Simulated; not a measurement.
# ZrSi2N2, PBE: a self-consistent calculation at fixed positions

Program: an electronic-structure code (development build), plane waves with its own PAW datasets. The cell is a known structure type with other elements put in, then strained and with its atoms displaced. It was generated, and needn't be a real material.

## Input

Lengths are in Å, energies in eV and positions fractional. Keys for the starting density, mixing and convergence are left out.

```yaml
crystal:
  lattice:
    - [0.000555, 3.673658, -0.001246]
    - [3.671641, 0.000555, 0.001167]
    - [1.834592, 1.838715, -4.74009]
  atoms:
    - { symbol: Zr, position: [0.010767, 0.999887, 0.996443] }
    - { symbol: Si, position: [0.385378, 0.386205, 0.228771] }
    - { symbol: Si, position: [0.609486, 0.621237, 0.770631] }
    - { symbol: "N", position: [0.75266, 0.24988, 0.483779] }
    - { symbol: "N", position: [0.246277, 0.747116, 0.502566] }
kpoints:
  mp_grid: { grid: [5, 5, 4], shift: [0.5, 0.0, 0.0] }
magnetization:
  spin_polarized: false
scf:
  occupations: { method: fermi_dirac }
  lower_state_search: "off"
hamiltonian:
  pseudopotentials: { kind: paw }
  xc: pbe
basis:
  ecutwfc: 420
```

## Result

- Free energy: -6219.9290 eV per cell, -1243.9858 eV per atom (its zero depends on the PAW datasets)
- Energy extrapolated to zero smearing: -6219.8865 eV per cell
- Valence electrons: 30
- k-points at the start of the run: 51
- Spin: not polarised

Electrons near each atom are the smooth valence density's integral over a sphere (radii in Å: Zr 1.40, Si 1.40, N 1.02). The spheres may overlap, only waves up to 11 Å⁻¹ are summed, and the values aren't ionic charges.

| Atom | Electrons |
|---|---|
| Zr 1 | 10.04 |
| Si 2 | 3.71 |
| Si 3 | 3.67 |
| N 4 | 4.61 |
| N 5 | 4.61 |

Long-wave Fourier components of the smooth valence density, as its integral over the cell times exp(-iG·r), in electrons:

| h k l | d, Å | Re | Im |
|---|---|---|---|
| 0 0 1 | 4.740 | 0.94 | -0.17 |
| 1 0 1 | 3.426 | 4.80 | -0.35 |
| 1 0 0 | 3.425 | 4.59 | -0.50 |
| 0 1 0 | 3.425 | 4.46 | 0.06 |
| 0 1 1 | 3.423 | 4.08 | 0.18 |
| 1 1 1 | 2.597 | 0.12 | -0.55 |
| 1 -1 0 | 2.597 | 0.10 | -0.24 |
| 1 0 2 | 2.397 | 4.14 | -0.15 |
| 0 1 -1 | 2.396 | 5.07 | -0.10 |
| 1 0 -1 | 2.395 | 4.18 | -0.37 |
| 0 1 2 | 2.394 | 5.23 | 0.25 |
| 0 0 2 | 2.370 | 9.23 | 0.67 |
| 1 -1 1 | 2.278 | 9.09 | 0.00 |
| 1 1 2 | 2.278 | 9.08 | 0.40 |

This state isn't known to be the ground state.
